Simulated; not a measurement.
# Hf2Te2Ge2, PBE: a self-consistent calculation at fixed positions

Program: an electronic-structure code (development build), plane waves with its own PAW datasets. The cell is strained, with displaced atoms. It was generated, and needn't be a real material.

## Input

Lengths are in Å, energies in eV and positions fractional. Keys for the starting density, mixing and convergence are left out.

```yaml
crystal:
  lattice:
    - [3.964216, -0.011908, 0.038955]
    - [-0.011908, 3.912057, -0.002552]
    - [0.085561, -0.005606, 8.598556]
  atoms:
    - { symbol: Hf, position: [0.008969, 0.489977, 0.228709] }
    - { symbol: Hf, position: [0.506756, 0.988585, 0.755873] }
    - { symbol: Te, position: [0.007695, 0.515169, 0.616575] }
    - { symbol: Te, position: [0.505283, 0.010456, 0.375165] }
    - { symbol: Ge, position: [0.986057, 0.99171, 0.002056] }
    - { symbol: Ge, position: [0.507987, 0.492076, 0.003279] }
kpoints:
  mp_grid: { grid: [5, 5, 2], shift: [0.0, 0.5, 0.5] }
magnetization:
  spin_polarized: false
scf:
  occupations: { method: methfessel_paxton, width: 0.0892 }
  lower_state_search: "off"
hamiltonian:
  pseudopotentials: { kind: paw }
  xc: pbe
basis:
  ecutwfc: 420
```

## Result

- Free energy: -53996.3890 eV per cell, -8999.3982 eV per atom (its zero depends on the PAW datasets)
- Energy extrapolated to zero smearing: -53996.3890 eV per cell
- Valence electrons: 112
- k-points at the start of the run: 25
- Spin: not polarised

Electrons near each atom are the smooth valence density's integral over a sphere (radii in Å: Hf 1.40, Te 1.40, Ge 1.40). The spheres may overlap, only waves up to 11 Å⁻¹ are summed, and the values aren't ionic charges.

| Atom | Electrons |
|---|---|
| Hf 1 | 23.91 |
| Hf 2 | 23.84 |
| Te 3 | 14.19 |
| Te 4 | 14.19 |
| Ge 5 | 13.06 |
| Ge 6 | 13.06 |

Long-wave Fourier components of the smooth valence density, as its integral over the cell times exp(-iG·r), in electrons:

| h k l | d, Å | Re | Im |
|---|---|---|---|
| 0 0 1 | 8.597 | 9.19 | -0.80 |
| 0 0 2 | 4.299 | -16.8 | -4.67 |
| 1 0 0 | 3.964 | -0.03 | 1.07 |
| 0 1 0 | 3.912 | -0.01 | 0.54 |
| 1 0 1 | 3.627 | 0.19 | -21.9 |
| 1 0 -1 | 3.573 | 2.72 | 24.8 |
| 0 1 -1 | 3.562 | 2.28 | -23.8 |
| 0 1 1 | 3.559 | -5.27 | 23.0 |
| 1 0 2 | 2.943 | 0.48 | -22.6 |
| 0 1 -2 | 2.895 | -2.57 | -24.1 |
| 0 1 2 | 2.892 | -0.38 | 23.9 |
| 1 0 -2 | 2.886 | 2.49 | 25.1 |
| 0 0 3 | 2.866 | 21.8 | -1.28 |
| 1 -1 0 | 2.793 | -31.8 | 2.58 |

This state isn't known to be the ground state.
